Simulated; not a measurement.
# CuEr, PBE: a self-consistent calculation at fixed positions

Program: an electronic-structure code (development build), plane waves with its own PAW datasets. The cell matches entry 1524171 of the Crystallography Open Database, at 0.988 times its volume per atom.

## Input

Lengths are in Å, energies in eV and positions fractional. Keys for the starting density, mixing and convergence are left out.

```yaml
crystal:
  lattice:
    - [3.414906, 0.0, 0.0]
    - [0.0, 3.414906, 0.0]
    - [0.0, 0.0, 3.414906]
  atoms:
    - { symbol: Cu, position: [0.0, 0.0, 0.0] }
    - { symbol: Er, position: [0.5, 0.5, 0.5] }
kpoints:
  mp_grid: { grid: [5, 5, 5], shift: [0.0, 0.0, 0.0] }
magnetization:
  spin_polarized: false
scf:
  occupations: { method: fermi_dirac }
  lower_state_search: "off"
hamiltonian:
  pseudopotentials: { kind: paw }
  xc: pbe
basis:
  ecutwfc: 420
```

## Result

- Free energy: -18711.6919 eV per cell, -9355.8459 eV per atom (its zero depends on the PAW datasets)
- Energy extrapolated to zero smearing: -18711.4197 eV per cell
- Valence electrons: 41
- k-points at the start of the run: 10
- Spin: not polarised

Electrons near each atom are the smooth valence density's integral over a sphere (radii in Å: Cu 1.40, Er 1.40). The spheres may overlap, only waves up to 11 Å⁻¹ are summed, and the values aren't ionic charges.

| Atom | Electrons |
|---|---|
| Cu 1 | 18.48 |
| Er 2 | 19.99 |

Long-wave Fourier components of the smooth valence density, as its integral over the cell times exp(-iG·r), in electrons:

| h k l | d, Å | Re | Im |
|---|---|---|---|
| 0 0 1 | 3.415 | -0.30 | 0.00 |
| 0 1 0 | 3.415 | -0.30 | 0.00 |
| 1 0 0 | 3.415 | -0.30 | 0.00 |
| 0 1 1 | 2.415 | 25.3 | 0.00 |
| 0 1 -1 | 2.415 | 25.3 | 0.00 |
| 1 0 1 | 2.415 | 25.3 | 0.00 |
| 1 0 -1 | 2.415 | 25.3 | 0.00 |
| 1 1 0 | 2.415 | 25.3 | 0.00 |
| 1 -1 0 | 2.415 | 25.3 | 0.00 |
| 1 1 1 | 1.972 | 1.01 | 0.00 |
| 1 1 -1 | 1.972 | 1.01 | 0.00 |
| 1 -1 1 | 1.972 | 1.01 | 0.00 |
| 1 -1 -1 | 1.972 | 1.01 | 0.00 |
| 0 0 2 | 1.708 | 18.2 | 0.00 |

This state isn't known to be the ground state.
